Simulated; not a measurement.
# Ca2Mn2O6, r2SCAN: a self-consistent calculation at fixed positions

Program: an electronic-structure code (development build), plane waves with its own PAW datasets. The cell is a known structure type with other elements put in, at an estimated volume. It was generated, and needn't be a real material.

## Input

Lengths are in Å, energies in eV and positions fractional. Keys for the starting density, mixing and convergence are left out.

```yaml
crystal:
  lattice:
    - [3.87816683, 3.87816683, 0.0]
    - [0.0, 3.87816683, 3.87816683]
    - [3.87816683, 0.0, 3.87816683]
  atoms:
    - { symbol: Ca, position: [0.0, 0.0, 0.0] }
    - { symbol: Ca, position: [0.5, 0.5, 0.5] }
    - { symbol: Mn, position: [0.25, 0.25, 0.25], spin: 4.5 }
    - { symbol: Mn, position: [0.75, 0.75, 0.75], spin: -4.5 }
    - { symbol: O, position: [0.0, 0.5, 0.0] }
    - { symbol: O, position: [0.5, 0.0, 0.5] }
    - { symbol: O, position: [0.0, 0.0, 0.5] }
    - { symbol: O, position: [0.5, 0.5, 0.0] }
    - { symbol: O, position: [0.0, 0.5, 0.5] }
    - { symbol: O, position: [0.5, 0.0, 0.0] }
kpoints:
  mp_grid: { grid: [4, 4, 4], shift: [0.0, 0.0, 0.0] }
magnetization:
  spin_polarized: true
scf:
  occupations: { method: fermi_dirac }
hamiltonian:
  pseudopotentials: { kind: paw }
  xc: r2scan
basis:
  ecutwfc: 500
```

## Result

- Free energy: -14872.0708 eV per cell, -1487.2071 eV per atom (its zero depends on the PAW datasets)
- Energy extrapolated to zero smearing: -14872.0629 eV per cell
- Valence electrons: 86
- k-points at the start of the run: 8
- Spin: collinear
- Total spin moment of the cell: about 0.0 μB

Electrons near each atom are the smooth valence density's integral over a sphere (radii in Å: Ca 1.40, Mn 1.40, O 0.95). The spheres may overlap, only waves up to 11 Å⁻¹ are summed, and the values aren't ionic charges. The spin moments are the program's own, from other spheres that don't overlap.

| Atom | Electrons | Spin moment, μB |
|---|---|---|
| Ca 1 | 8.29 | 0.00 |
| Ca 2 | 8.29 | 0.00 |
| Mn 3 | 15.34 | 2.50 |
| Mn 4 | 15.34 | -2.50 |
| O 5 | 5.70 | 0.00 |
| O 6 | 5.70 | 0.00 |
| O 7 | 5.70 | 0.00 |
| O 8 | 5.70 | 0.00 |
| O 9 | 5.70 | 0.00 |
| O 10 | 5.70 | 0.00 |

Long-wave Fourier components of the smooth valence density, as its integral over the cell times exp(-iG·r), in electrons:

| h k l | d, Å | Re | Im |
|---|---|---|---|
| 0 1 1 | 3.878 | -19.9 | 0.00 |
| 1 0 1 | 3.878 | -19.9 | 0.00 |
| 1 1 0 | 3.878 | -19.9 | 0.00 |
| 0 1 -1 | 2.742 | 20.9 | 0.00 |
| 1 0 -1 | 2.742 | 20.9 | 0.00 |
| 1 1 2 | 2.742 | 20.9 | 0.00 |
| 1 2 1 | 2.742 | 20.9 | 0.00 |
| 1 -1 0 | 2.742 | 20.9 | 0.00 |
| 2 1 1 | 2.742 | 20.9 | 0.00 |
| 0 0 2 | 2.239 | 12.8 | 0.00 |
| 0 2 0 | 2.239 | 12.8 | 0.00 |
| 2 0 0 | 2.239 | 12.8 | 0.00 |
| 2 2 2 | 2.239 | 12.8 | 0.00 |
| 0 2 2 | 1.939 | 38.5 | 0.00 |

This state isn't known to be the ground state.
